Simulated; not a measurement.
# Ba2Cr2S4, PBE with spin-orbit coupling: a self-consistent calculation at fixed positions

Program: an electronic-structure code (development build), plane waves with its own PAW datasets. The cell matches entry 4321901 of the Crystallography Open Database, at 0.987 times its volume per atom.

## Input

Lengths are in Å, energies in eV and positions fractional. Keys for the starting density, mixing and convergence are left out.

```yaml
crystal:
  lattice:
    - [4.242003, 0.0, 0.0]
    - [0.0, 4.773474, 0.0]
    - [0.0, 0.0, 9.401684]
  atoms:
    - { symbol: Ba, position: [0.25, 0.75, 0.32245] }
    - { symbol: Ba, position: [0.75, 0.25, 0.67755] }
    - { symbol: Cr, position: [0.75, 0.25, 0.0906], spin: 3, spin_axis: [0.0, 0.0, 1.0] }
    - { symbol: Cr, position: [0.25, 0.75, 0.9094], spin: 3, spin_axis: [0.0, 0.0, 1.0] }
    - { symbol: S, position: [0.75, 0.75, 0.0557] }
    - { symbol: S, position: [0.25, 0.25, 0.9443] }
    - { symbol: S, position: [0.75, 0.25, 0.3473] }
    - { symbol: S, position: [0.25, 0.75, 0.6527] }
kpoints:
  mp_grid: { grid: [4, 4, 2], shift: [0.0, 0.5, 0.5] }
magnetization:
  noncollinear: true
  spin_orbit: true
scf:
  occupations: { method: fermi_dirac, width: 0.1096 }
hamiltonian:
  pseudopotentials: { kind: paw_fr }
  xc: pbe
basis:
  ecutwfc: 420
```

## Result

- Free energy: -22282.9871 eV per cell, -2785.3734 eV per atom (its zero depends on the PAW datasets)
- Energy extrapolated to zero smearing: -22282.9368 eV per cell
- Valence electrons: 72
- k-points at the start of the run: 32 (the crystal's symmetry wasn't imposed)
- Spin: spinor wavefunctions
- Total spin moment of the cell: about (0.0, 0.0, 0.0) μB

Electrons near each atom are the smooth valence density's integral over a sphere (radii in Å: Ba 1.40, Cr 1.40, S 1.32). The spheres may overlap, only waves up to 11 Å⁻¹ are summed, and the values aren't ionic charges. The spin moments are the program's own, under a smooth weight round each atom that overlaps its neighbours', so an atom can show some of a neighbour's spin and they needn't add up to the total.

| Atom | Electrons | Spin moment (x, y, z), μB |
|---|---|---|
| Ba 1 | 7.37 | 0.00, 0.00, 0.00 |
| Ba 2 | 7.37 | 0.00, 0.00, 0.00 |
| Cr 3 | 13.23 | -3.06, -0.01, 0.00 |
| Cr 4 | 13.23 | 3.06, 0.01, 0.00 |
| S 5 | 5.48 | -0.01, 0.00, 0.00 |
| S 6 | 5.48 | 0.01, 0.00, 0.00 |
| S 7 | 5.37 | -0.03, 0.00, 0.00 |
| S 8 | 5.37 | 0.03, 0.00, 0.00 |

Long-wave Fourier components of the smooth valence density, as its integral over the cell times exp(-iG·r), in electrons:

| h k l | d, Å | Re | Im |
|---|---|---|---|
| 0 0 1 | 9.402 | 18.7 | 0.00 |
| 0 0 2 | 4.701 | 5.82 | 0.00 |
| 0 1 1 | 4.256 | -6.10 | 0.00 |
| 0 1 -1 | 4.256 | 6.10 | 0.00 |
| 1 0 1 | 3.867 | 11.4 | 0.00 |
| 1 0 -1 | 3.867 | -11.4 | 0.00 |
| 0 1 2 | 3.349 | -14.5 | 0.00 |
| 0 1 -2 | 3.349 | 14.5 | 0.00 |
| 1 1 0 | 3.171 | 27.0 | 0.00 |
| 1 -1 0 | 3.171 | -27.0 | 0.00 |
| 1 0 2 | 3.149 | 21.7 | 0.00 |
| 1 0 -2 | 3.149 | -21.7 | 0.00 |
| 0 0 3 | 3.134 | 13.1 | 0.00 |
| 1 1 1 | 3.005 | 4.66 | 0.00 |

This state isn't known to be the ground state.
